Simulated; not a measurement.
# Ir2B2Ba, PBE: a self-consistent calculation at fixed positions

Program: an electronic-structure code (development build), plane waves with its own PAW datasets. The cell is strained, with displaced atoms. It was generated, and needn't be a real material.

## Input

Lengths are in Å, energies in eV and positions fractional. Keys for the starting density, mixing and convergence are left out.

```yaml
crystal:
  lattice:
    - [0.037492, 3.762086, -0.023687]
    - [3.841653, 0.037492, -0.047075]
    - [2.007804, 1.934122, -5.617611]
  atoms:
    - { symbol: Ir, position: [0.76579, 0.222407, 0.510614] }
    - { symbol: Ir, position: [0.26385, 0.788206, 0.471569] }
    - { symbol: B, position: [0.406536, 0.346035, 0.241515] }
    - { symbol: B, position: [0.643073, 0.658089, 0.762746] }
    - { symbol: Ba, position: [0.035024, 0.046407, 0.95185] }
kpoints:
  mp_grid: { grid: [5, 5, 3], shift: [0.0, 0.0, 0.0] }
magnetization:
  spin_polarized: false
scf:
  occupations: { method: gaussian, width: 0.05 }
  lower_state_search: "off"
hamiltonian:
  pseudopotentials: { kind: paw }
  xc: pbe
basis:
  ecutwfc: 420
```

## Result

- Free energy: -30130.7394 eV per cell, -6026.1479 eV per atom (its zero depends on the PAW datasets)
- Energy extrapolated to zero smearing: -30130.7377 eV per cell
- Valence electrons: 50
- k-points at the start of the run: 38
- Spin: not polarised

Electrons near each atom are the smooth valence density's integral over a sphere (radii in Å: Ir 1.40, B 1.15, Ba 1.40). The spheres may overlap, only waves up to 11 Å⁻¹ are summed, and the values aren't ionic charges.

| Atom | Electrons |
|---|---|
| Ir 1 | 16.14 |
| Ir 2 | 16.13 |
| B 3 | 2.63 |
| B 4 | 2.62 |
| Ba 5 | 7.54 |

Long-wave Fourier components of the smooth valence density, as its integral over the cell times exp(-iG·r), in electrons:

| h k l | d, Å | Re | Im |
|---|---|---|---|
| 0 0 1 | 5.581 | -21.5 | 0.53 |
| 0 1 1 | 3.659 | -0.27 | 0.07 |
| 0 1 0 | 3.604 | 7.35 | -1.45 |
| 1 0 1 | 3.578 | -0.86 | 0.90 |
| 1 0 0 | 3.551 | 2.08 | -0.60 |
| 0 0 2 | 2.790 | 17.7 | 3.70 |
| 1 1 1 | 2.714 | -12.8 | 0.28 |
| 0 1 2 | 2.705 | 2.88 | 0.72 |
| 1 -1 0 | 2.661 | -12.3 | 0.89 |
| 1 0 2 | 2.661 | 8.11 | 0.81 |
| 0 1 -1 | 2.640 | -1.87 | -0.91 |
| 1 0 -1 | 2.629 | 5.46 | -1.73 |
| 1 1 2 | 2.466 | 18.5 | -0.15 |
| 1 1 0 | 2.416 | 16.5 | -2.85 |

This state isn't known to be the ground state.
